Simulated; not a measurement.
# Rb2I6Pt, a composed functional: a self-consistent calculation at fixed positions

Program: an electronic-structure code (development build), plane waves with its own PAW datasets. The cell is strained, with displaced atoms. It was generated, and needn't be a real material.

## Input

Lengths are in Å, energies in eV and positions fractional. Keys for the starting density, mixing and convergence are left out.

```yaml
crystal:
  lattice:
    - [-0.046107, 5.544599, 5.592138]
    - [5.475392, 0.005671, 5.54036]
    - [5.526686, 5.544115, -0.045623]
  atoms:
    - { symbol: Rb, position: [0.246615, 0.253739, 0.262136] }
    - { symbol: Rb, position: [0.756168, 0.741097, 0.766025] }
    - { symbol: I, position: [0.246201, 0.226782, 0.772843] }
    - { symbol: I, position: [0.765611, 0.754155, 0.232743] }
    - { symbol: I, position: [0.747003, 0.2467, 0.225866] }
    - { symbol: I, position: [0.25099, 0.76019, 0.758407] }
    - { symbol: I, position: [0.240404, 0.7511, 0.248984] }
    - { symbol: I, position: [0.758904, 0.231882, 0.774655] }
    - { symbol: Pt, position: [0.988196, 0.998712, 0.001938] }
kpoints:
  mp_grid: { grid: [3, 3, 3], shift: [0.0, 0.5, 0.0] }
magnetization:
  spin_polarized: false
scf:
  occupations: { method: fermi_dirac }
  lower_state_search: "off"
hamiltonian:
  pseudopotentials: { kind: paw }
  xc: { exchange: rpbe, correlation: lda }
basis:
  ecutwfc: 420
```

## Result

- Free energy: -64764.1817 eV per cell, -7196.0202 eV per atom (its zero depends on the PAW datasets)
- Energy extrapolated to zero smearing: -64764.1758 eV per cell
- Valence electrons: 138
- k-points at the start of the run: 14
- Spin: not polarised

Electrons near each atom are the smooth valence density's integral over a sphere (radii in Å: Rb 1.40, I 1.40, Pt 1.40). The spheres may overlap, only waves up to 11 Å⁻¹ are summed, and the values aren't ionic charges.

| Atom | Electrons |
|---|---|
| Rb 1 | 7.46 |
| Rb 2 | 7.46 |
| I 3 | 15.16 |
| I 4 | 15.18 |
| I 5 | 15.19 |
| I 6 | 15.17 |
| I 7 | 15.16 |
| I 8 | 15.22 |
| Pt 9 | 17.10 |

Long-wave Fourier components of the smooth valence density, as the integral over the cell of the density times exp(-iG·r), in electrons:

| h k l | d, Å | Re | Im |
|---|---|---|---|
| 1 0 0 | 6.448 | 19.5 | 1.05 |
| 0 0 1 | 6.447 | 25.3 | -0.31 |
| 1 1 1 | 6.377 | 23.4 | 1.20 |
| 0 1 0 | 6.368 | 20.9 | 0.37 |
| 1 1 0 | 5.588 | 30.4 | 1.67 |
| 1 0 1 | 5.542 | 30.3 | 4.35 |
| 0 1 1 | 5.524 | 30.4 | 0.75 |
| 1 0 -1 | 3.963 | -0.35 | 5.46 |
| 2 1 1 | 3.937 | -1.01 | 3.08 |
| 0 1 -1 | 3.933 | 0.12 | -5.31 |
| 1 1 2 | 3.914 | 0.23 | -1.12 |
| 1 -1 0 | 3.910 | -0.76 | -1.20 |
| 1 2 1 | 3.894 | -0.20 | -0.72 |
| 2 1 0 | 3.381 | 6.82 | 2.02 |

This state isn't known to be the ground state.
